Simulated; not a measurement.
# Ag2Yb2, PBE: a self-consistent calculation at fixed positions

Program: an electronic-structure code (development build), plane waves with its own PAW datasets. The cell matches entry 2310067 of the Crystallography Open Database, at 1.008 times its volume per atom.

## Input

Lengths are in Å, energies in eV and positions fractional. Keys for the starting density, mixing and convergence are left out.

```yaml
crystal:
  lattice:
    - [3.68848026, 0.0, 0.0]
    - [0.0, 7.37696052, 0.0]
    - [0.0, 0.0, 3.68848026]
  atoms:
    - { symbol: Ag, position: [0.0, 0.0, 0.0] }
    - { symbol: Ag, position: [0.0, 0.5, 0.0] }
    - { symbol: Yb, position: [0.5, 0.25, 0.5] }
    - { symbol: Yb, position: [0.5, 0.75, 0.5] }
kpoints:
  mp_grid: { grid: [5, 3, 5], shift: [0.0, 0.0, 0.0] }
magnetization:
  spin_polarized: true
scf:
  occupations: { method: fermi_dirac }
hamiltonian:
  pseudopotentials: { kind: paw }
  xc: pbe
basis:
  ecutwfc: 420
```

## Result

- Free energy: -42772.5200 eV per cell, -10693.1300 eV per atom (its zero depends on the PAW datasets)
- Energy extrapolated to zero smearing: -42772.3871 eV per cell
- Valence electrons: 86
- k-points at the start of the run: 12
- Spin: collinear, with every site's spin moment under 0.01 μB

Electrons near each atom are the smooth valence density's integral over a sphere (radii in Å: Ag 1.40, Yb 1.40). The spheres may overlap, only waves up to 11 Å⁻¹ are summed, and the values aren't ionic charges.

| Atom | Electrons |
|---|---|
| Ag 1 | 18.06 |
| Ag 2 | 18.06 |
| Yb 3 | 21.99 |
| Yb 4 | 21.99 |

Long-wave Fourier components of the smooth valence density, as its integral over the cell times exp(-iG·r), in electrons:

| h k l | d, Å | Re | Im |
|---|---|---|---|
| 0 0 1 | 3.688 | -7.73 | 0.00 |
| 0 2 0 | 3.688 | -7.75 | 0.00 |
| 1 0 0 | 3.688 | -7.73 | 0.00 |
| 0 2 1 | 2.608 | 52.5 | 0.00 |
| 0 2 -1 | 2.608 | 52.5 | 0.00 |
| 1 0 1 | 2.608 | 52.5 | 0.00 |
| 1 0 -1 | 2.608 | 52.5 | 0.00 |
| 1 2 0 | 2.608 | 52.5 | 0.00 |
| 1 -2 0 | 2.608 | 52.5 | 0.00 |
| 1 2 1 | 2.130 | -7.55 | 0.00 |
| 1 2 -1 | 2.130 | -7.55 | 0.00 |
| 1 -2 1 | 2.130 | -7.55 | 0.00 |
| 1 -2 -1 | 2.130 | -7.55 | 0.00 |
| 0 0 2 | 1.844 | 36.5 | 0.00 |

This state isn't known to be the ground state.
